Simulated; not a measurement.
# BRbY3, PBE: a self-consistent calculation at fixed positions

Program: an electronic-structure code (development build), plane waves with its own PAW datasets. The cell is a known structure type with other elements put in, then strained and with its atoms displaced. It was generated, and needn't be a real material.

## Input

Lengths are in Å, energies in eV and positions fractional. Keys for the starting density, mixing and convergence are left out.

```yaml
crystal:
  lattice:
    - [5.328889, -0.007442, 0.025301]
    - [-0.007442, 5.219007, 0.044422]
    - [0.025301, 0.044422, 5.47688]
  atoms:
    - { symbol: B, position: [0.994594, 0.002971, 0.991799] }
    - { symbol: Rb, position: [0.491103, 0.504115, 0.502521] }
    - { symbol: "Y", position: [0.493687, 0.023461, 0.995477] }
    - { symbol: "Y", position: [0.001674, 0.483561, 0.995805] }
    - { symbol: "Y", position: [0.003837, 0.001144, 0.513417] }
kpoints:
  mp_grid: { grid: [4, 4, 4], shift: [0.5, 0.5, 0.0] }
magnetization:
  spin_polarized: false
scf:
  occupations: { method: fermi_dirac }
  lower_state_search: "off"
hamiltonian:
  pseudopotentials: { kind: paw }
  xc: pbe
basis:
  ecutwfc: 420
```

## Result

- Free energy: -14967.4702 eV per cell, -2993.4940 eV per atom (its zero depends on the PAW datasets)
- Energy extrapolated to zero smearing: -14967.3814 eV per cell
- Valence electrons: 45
- k-points at the start of the run: 32
- Spin: not polarised

Electrons near each atom are the smooth valence density's integral over a sphere (radii in Å: B 1.15, Rb 1.40, Y 1.40). The spheres may overlap, only waves up to 11 Å⁻¹ are summed, and the values aren't ionic charges.

| Atom | Electrons |
|---|---|
| B 1 | 2.58 |
| Rb 2 | 7.52 |
| Y 3 | 8.82 |
| Y 4 | 8.85 |
| Y 5 | 8.80 |

Long-wave Fourier components of the smooth valence density, as its integral over the cell times exp(-iG·r), in electrons:

| h k l | d, Å | Re | Im |
|---|---|---|---|
| 0 0 1 | 5.476 | 4.19 | 1.44 |
| 1 0 0 | 5.329 | 4.10 | -0.91 |
| 0 1 0 | 5.218 | 3.99 | -2.02 |
| 1 0 1 | 3.837 | 0.81 | 0.77 |
| 0 1 1 | 3.810 | 0.78 | -1.18 |
| 1 0 -1 | 3.801 | 0.77 | -0.41 |
| 0 1 -1 | 3.747 | 0.68 | -2.37 |
| 1 -1 0 | 3.734 | 0.88 | -0.02 |
| 1 1 0 | 3.723 | 0.80 | 0.03 |
| 1 1 1 | 3.106 | -18.8 | 0.45 |
| 1 -1 -1 | 3.093 | -18.7 | -0.86 |
| 1 -1 1 | 3.077 | -18.6 | -0.24 |
| 1 1 -1 | 3.053 | -18.5 | -0.17 |
| 0 0 2 | 2.738 | 18.9 | -0.19 |

This state isn't known to be the ground state.
